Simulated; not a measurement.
# Cd4Pr4, PBE: a self-consistent calculation at fixed positions

Program: an electronic-structure code (development build), plane waves with its own PAW datasets. The cell is a crystal's, with a point defect. It was generated, and needn't be a real material.

## Input

Lengths are in Å, energies in eV and positions fractional. Keys for the starting density, mixing and convergence are left out.

```yaml
crystal:
  lattice:
    - [7.83955, 3.906461, 0.015717]
    - [0.064678, 7.683567, -0.159969]
    - [0.047851, -0.079985, 3.844576]
  atoms:
    - { symbol: Cd, position: [0.006978, 0.023034, 0.037428] }
    - { symbol: Cd, position: [0.007481, 0.510561, 0.983422] }
    - { symbol: Pr, position: [0.514884, 0.251279, 0.966886] }
    - { symbol: Cd, position: [0.5266, 0.725691, 0.047152] }
    - { symbol: Pr, position: [0.239296, 0.148538, 0.483802] }
    - { symbol: Pr, position: [0.269579, 0.605324, 0.554173] }
    - { symbol: Cd, position: [0.739666, 0.393219, 0.525915] }
    - { symbol: Pr, position: [0.788334, 0.869251, 0.496749] }
kpoints:
  mp_grid: { grid: [3, 3, 5], shift: [0.5, 0.0, 0.5] }
magnetization:
  spin_polarized: true
scf:
  occupations: { method: fermi_dirac }
hamiltonian:
  pseudopotentials: { kind: paw }
  xc: pbe
basis:
  ecutwfc: 420
```

## Result

- Free energy: -60757.0875 eV per cell, -7594.6359 eV per atom (its zero depends on the PAW datasets)
- Energy extrapolated to zero smearing: -60756.6806 eV per cell
- Valence electrons: 132
- k-points at the start of the run: 23
- Spin: collinear
- Total spin moment of the cell: about 11.4 μB

Electrons near each atom are the smooth valence density's integral over a sphere (radii in Å: Cd 1.40, Pr 1.40). The spheres may overlap, only waves up to 11 Å⁻¹ are summed, and the values aren't ionic charges. The spin moments are the program's own, from other spheres that don't overlap.

| Atom | Electrons | Spin moment, μB |
|---|---|---|
| Cd 1 | 18.76 | 0.02 |
| Cd 2 | 18.80 | 0.03 |
| Pr 3 | 10.60 | 2.51 |
| Cd 4 | 18.71 | 0.01 |
| Pr 5 | 10.47 | 2.40 |
| Pr 6 | 10.51 | 2.40 |
| Cd 7 | 18.69 | 0.00 |
| Pr 8 | 10.48 | 2.41 |

Long-wave Fourier components of the smooth valence density, as its integral over the cell times exp(-iG·r), in electrons:

| h k l | d, Å | Re | Im |
|---|---|---|---|
| 1 0 0 | 7.804 | 8.55 | 9.66 |
| 1 1 0 | 6.938 | 6.43 | -12.8 |
| 0 1 0 | 6.842 | -12.2 | 0.32 |
| 2 1 0 | 4.343 | 3.86 | 15.0 |
| 1 -1 0 | 4.273 | 5.06 | 1.84 |
| 2 0 0 | 3.902 | 16.2 | -6.99 |
| 0 0 1 | 3.841 | 15.4 | -0.85 |
| 1 2 0 | 3.839 | 15.3 | -2.01 |
| 1 0 1 | 3.481 | 7.99 | -6.02 |
| 2 2 0 | 3.469 | 3.63 | -14.4 |
| 0 2 0 | 3.421 | 10.5 | -2.23 |
| 0 1 -1 | 3.421 | 0.51 | 20.3 |
| 1 0 -1 | 3.412 | 8.39 | -6.90 |
| 1 1 -1 | 3.399 | 1.12 | -2.66 |

This state isn't known to be the ground state. An open f shell has many self-consistent states, and a run often ends in a higher one.
